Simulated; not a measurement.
# O8I2Na4, r2SCAN: a self-consistent calculation at fixed positions

Program: an electronic-structure code (development build), plane waves with its own PAW datasets. The cell is a known structure type with other elements put in, at an estimated volume. It was generated, and needn't be a real material.

## Input

Lengths are in Å, energies in eV and positions fractional. Keys for the starting density, mixing and convergence are left out.

```yaml
crystal:
  lattice:
    - [0.0, 5.060028, 5.060028]
    - [5.060028, 0.0, 5.060028]
    - [5.060028, 5.060028, 0.0]
  atoms:
    - { symbol: O, position: [0.26225, 0.26225, 0.26225] }
    - { symbol: O, position: [0.28674, 0.73775, 0.73775] }
    - { symbol: O, position: [0.26225, 0.26225, 0.71326] }
    - { symbol: O, position: [0.73775, 0.28674, 0.73775] }
    - { symbol: O, position: [0.71326, 0.26225, 0.26225] }
    - { symbol: O, position: [0.73775, 0.73775, 0.73775] }
    - { symbol: O, position: [0.26225, 0.71326, 0.26225] }
    - { symbol: O, position: [0.73775, 0.73775, 0.28674] }
    - { symbol: I, position: [0.375, 0.375, 0.375] }
    - { symbol: I, position: [0.625, 0.625, 0.625] }
    - { symbol: Na, position: [0.0, 0.0, 0.0] }
    - { symbol: Na, position: [0.5, 0.0, 0.0] }
    - { symbol: Na, position: [0.0, 0.0, 0.5] }
    - { symbol: Na, position: [0.0, 0.5, 0.0] }
kpoints:
  mp_grid: { grid: [3, 3, 3], shift: [0.0, 0.0, 0.0] }
magnetization:
  spin_polarized: false
scf:
  occupations: { method: fermi_dirac }
  lower_state_search: "off"
hamiltonian:
  pseudopotentials: { kind: paw }
  xc: r2scan
basis:
  ecutwfc: 500
```

## Result

- Free energy: -25548.9434 eV per cell, -1824.9245 eV per atom (its zero depends on the PAW datasets)
- Energy extrapolated to zero smearing: -25548.8366 eV per cell
- Valence electrons: 118
- k-points at the start of the run: 4
- Spin: not polarised

Electrons near each atom are the smooth valence density's integral over a sphere (radii in Å: O 0.95, I 1.40, Na 1.40). The spheres may overlap, only waves up to 11 Å⁻¹ are summed, and the values aren't ionic charges.

| Atom | Electrons |
|---|---|
| O 1 | 5.57 |
| O 2 | 5.57 |
| O 3 | 5.57 |
| O 4 | 5.57 |
| O 5 | 5.57 |
| O 6 | 5.57 |
| O 7 | 5.57 |
| O 8 | 5.57 |
| I 9 | 15.31 |
| I 10 | 15.31 |
| Na 11 | 8.15 |
| Na 12 | 8.15 |
| Na 13 | 8.15 |
| Na 14 | 8.15 |

Long-wave Fourier components of the smooth valence density, as its integral over the cell times exp(-iG·r), in electrons:

| h k l | d, Å | Re | Im |
|---|---|---|---|
| 0 0 1 | 5.843 | -9.21 | 0.00 |
| 0 1 0 | 5.843 | -9.21 | 0.00 |
| 1 0 0 | 5.843 | -9.21 | 0.00 |
| 1 1 1 | 5.843 | 9.21 | 0.00 |
| 0 1 -1 | 3.578 | 22.8 | 0.00 |
| 1 0 -1 | 3.578 | 22.8 | 0.00 |
| 1 1 2 | 3.578 | -22.8 | 0.00 |
| 1 2 1 | 3.578 | -22.8 | 0.00 |
| 1 -1 0 | 3.578 | 22.8 | 0.00 |
| 2 1 1 | 3.578 | -22.8 | 0.00 |
| 1 1 -1 | 3.051 | -28.9 | 0.00 |
| 1 2 0 | 3.051 | 28.9 | 0.00 |
| 2 1 0 | 3.051 | 28.9 | 0.00 |
| 2 2 1 | 3.051 | 28.9 | 0.00 |

This state isn't known to be the ground state.
